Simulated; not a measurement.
# Ni2Re2Sn, PBE0: a self-consistent calculation at fixed positions

Program: an electronic-structure code (development build), plane waves with its own PAW datasets. The cell is a known structure type with other elements put in, at an estimated volume. It was generated, and needn't be a real material.

## Input

Lengths are in Å, energies in eV and positions fractional. Keys for the starting density, mixing and convergence are left out.

```yaml
crystal:
  lattice:
    - [0.0, 3.872196, 0.0]
    - [3.872196, 0.0, 0.0]
    - [1.936098, 1.936098, -4.696749]
  atoms:
    - { symbol: Ni, position: [0.25, 0.75, 0.5] }
    - { symbol: Ni, position: [0.75, 0.25, 0.5] }
    - { symbol: Re, position: [0.3711, 0.3711, 0.2578] }
    - { symbol: Re, position: [0.6289, 0.6289, 0.7422] }
    - { symbol: Sn, position: [0.0, 0.0, 0.0] }
kpoints:
  mp_grid: { grid: [3, 3, 2], shift: [0, 0, 0] }
magnetization:
  spin_polarized: false
scf:
  occupations: { method: fermi_dirac }
hamiltonian:
  pseudopotentials: { kind: paw }
  xc: pbe0
basis:
  ecutwfc: 420
```

## Result

The hybrid ran on the mesh above. Its free energy and density were then corrected to a 5×5×4 mesh, by adding the change that a PBE run showed between the two meshes.

- Free energy: -39431.0894 eV per cell, -7886.2179 eV per atom (its zero depends on the PAW datasets)
- Valence electrons: 80
- k-points at the start of the run: 8
- Spin: not polarised

Electrons near each atom are the smooth valence density's integral over a sphere (radii in Å: Ni 1.38, Re 1.40, Sn 1.40). The spheres may overlap, only waves up to 11 Å⁻¹ are summed, and the values aren't ionic charges.

| Atom | Electrons |
|---|---|
| Ni 1 | 18.95 |
| Ni 2 | 18.95 |
| Re 3 | 14.18 |
| Re 4 | 14.18 |
| Sn 5 | 12.28 |

Long-wave Fourier components of the smooth valence density, as its integral over the cell times exp(-iG·r), in electrons:

| h k l | d, Å | Re | Im |
|---|---|---|---|
| 0 0 1 | 4.697 | -22.1 | 0.00 |
| 0 1 0 | 3.580 | -4.10 | 0.00 |
| 0 1 1 | 3.580 | -4.10 | 0.00 |
| 1 0 0 | 3.580 | -4.10 | 0.00 |
| 1 0 1 | 3.580 | -4.10 | 0.00 |
| 1 1 1 | 2.738 | -3.90 | 0.00 |
| 1 -1 0 | 2.738 | -3.91 | 0.00 |
| 0 1 2 | 2.435 | 16.1 | 0.00 |
| 0 1 -1 | 2.435 | 16.1 | 0.00 |
| 1 0 2 | 2.435 | 16.1 | 0.00 |
| 1 0 -1 | 2.435 | 16.1 | 0.00 |
| 1 1 0 | 2.365 | 29.7 | 0.00 |
| 1 1 2 | 2.365 | 29.7 | 0.00 |
| 1 -1 1 | 2.365 | 29.7 | 0.00 |

This state isn't known to be the ground state.
